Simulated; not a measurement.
# Zn4Pd2O8, a composed functional: a self-consistent calculation at fixed positions

Program: an electronic-structure code (development build), plane waves with its own PAW datasets. The cell matches entry 1541397 of the Crystallography Open Database, at 0.972 times its volume per atom.

## Input

Lengths are in Å, energies in eV and positions fractional. Keys for the starting density, mixing and convergence are left out.

```yaml
crystal:
  lattice:
    - [0.0, 4.2147566, 4.2147566]
    - [4.2147566, 0.0, 4.2147566]
    - [4.2147566, 4.2147566, 0.0]
  atoms:
    - { symbol: Zn, position: [0.5, 0.5, 0.5] }
    - { symbol: Zn, position: [0.0, 0.5, 0.5] }
    - { symbol: Zn, position: [0.5, 0.5, 0.0] }
    - { symbol: Zn, position: [0.5, 0.0, 0.5] }
    - { symbol: Pd, position: [0.875, 0.875, 0.875] }
    - { symbol: Pd, position: [0.125, 0.125, 0.125] }
    - { symbol: O, position: [0.25, 0.25, 0.25] }
    - { symbol: O, position: [0.25, 0.75, 0.75] }
    - { symbol: O, position: [0.25, 0.25, 0.75] }
    - { symbol: O, position: [0.75, 0.25, 0.75] }
    - { symbol: O, position: [0.75, 0.25, 0.25] }
    - { symbol: O, position: [0.75, 0.75, 0.75] }
    - { symbol: O, position: [0.25, 0.75, 0.25] }
    - { symbol: O, position: [0.75, 0.75, 0.25] }
kpoints:
  mp_grid: { grid: [4, 4, 4], shift: [0.0, 0.0, 0.0] }
magnetization:
  spin_polarized: false
scf:
  occupations: { method: fermi_dirac, width: 0.1424 }
  lower_state_search: "off"
hamiltonian:
  pseudopotentials: { kind: paw }
  xc:
    exchange: { pbe: { weight: 1.0, kappa: 0.639, mu: 0.2212 } }
    correlation: pbesol
total_charge: -2
basis:
  ecutwfc: 420
```

## Result

- Free energy: -31757.9783 eV per cell, -2268.4270 eV per atom (its zero depends on the PAW datasets)
- Energy extrapolated to zero smearing: -31757.6914 eV per cell
- Valence electrons: 134
- k-points at the start of the run: 8
- Spin: not polarised

Electrons near each atom are the smooth valence density's integral over a sphere (radii in Å: Zn 1.40, Pd 1.40, O 0.95). The spheres may overlap, only waves up to 11 Å⁻¹ are summed, and the values aren't ionic charges.

| Atom | Electrons |
|---|---|
| Zn 1 | 11.71 |
| Zn 2 | 11.71 |
| Zn 3 | 11.71 |
| Zn 4 | 11.71 |
| Pd 5 | 18.67 |
| Pd 6 | 18.67 |
| O 7 | 5.79 |
| O 8 | 5.79 |
| O 9 | 5.79 |
| O 10 | 5.79 |
| O 11 | 5.79 |
| O 12 | 5.79 |
| O 13 | 5.79 |
| O 14 | 5.79 |

Long-wave Fourier components of the smooth valence density, as its integral over the cell times exp(-iG·r), in electrons:

| h k l | d, Å | Re | Im |
|---|---|---|---|
| 0 0 1 | 4.867 | 0.66 | 0.00 |
| 0 1 0 | 4.867 | 0.66 | 0.00 |
| 1 0 0 | 4.867 | 0.66 | 0.00 |
| 1 1 1 | 4.867 | -0.66 | 0.00 |
| 0 1 -1 | 2.980 | 22.8 | 0.00 |
| 1 0 -1 | 2.980 | 22.8 | 0.00 |
| 1 1 2 | 2.980 | -22.8 | 0.00 |
| 1 2 1 | 2.980 | -22.8 | 0.00 |
| 1 -1 0 | 2.980 | 22.8 | 0.00 |
| 2 1 1 | 2.980 | -22.8 | 0.00 |
| 0 1 2 | 2.542 | -29.4 | 0.00 |
| 0 2 1 | 2.542 | -29.4 | 0.00 |
| 1 0 2 | 2.542 | -29.4 | 0.00 |
| 1 1 -1 | 2.542 | 29.4 | 0.00 |

This state isn't known to be the ground state.
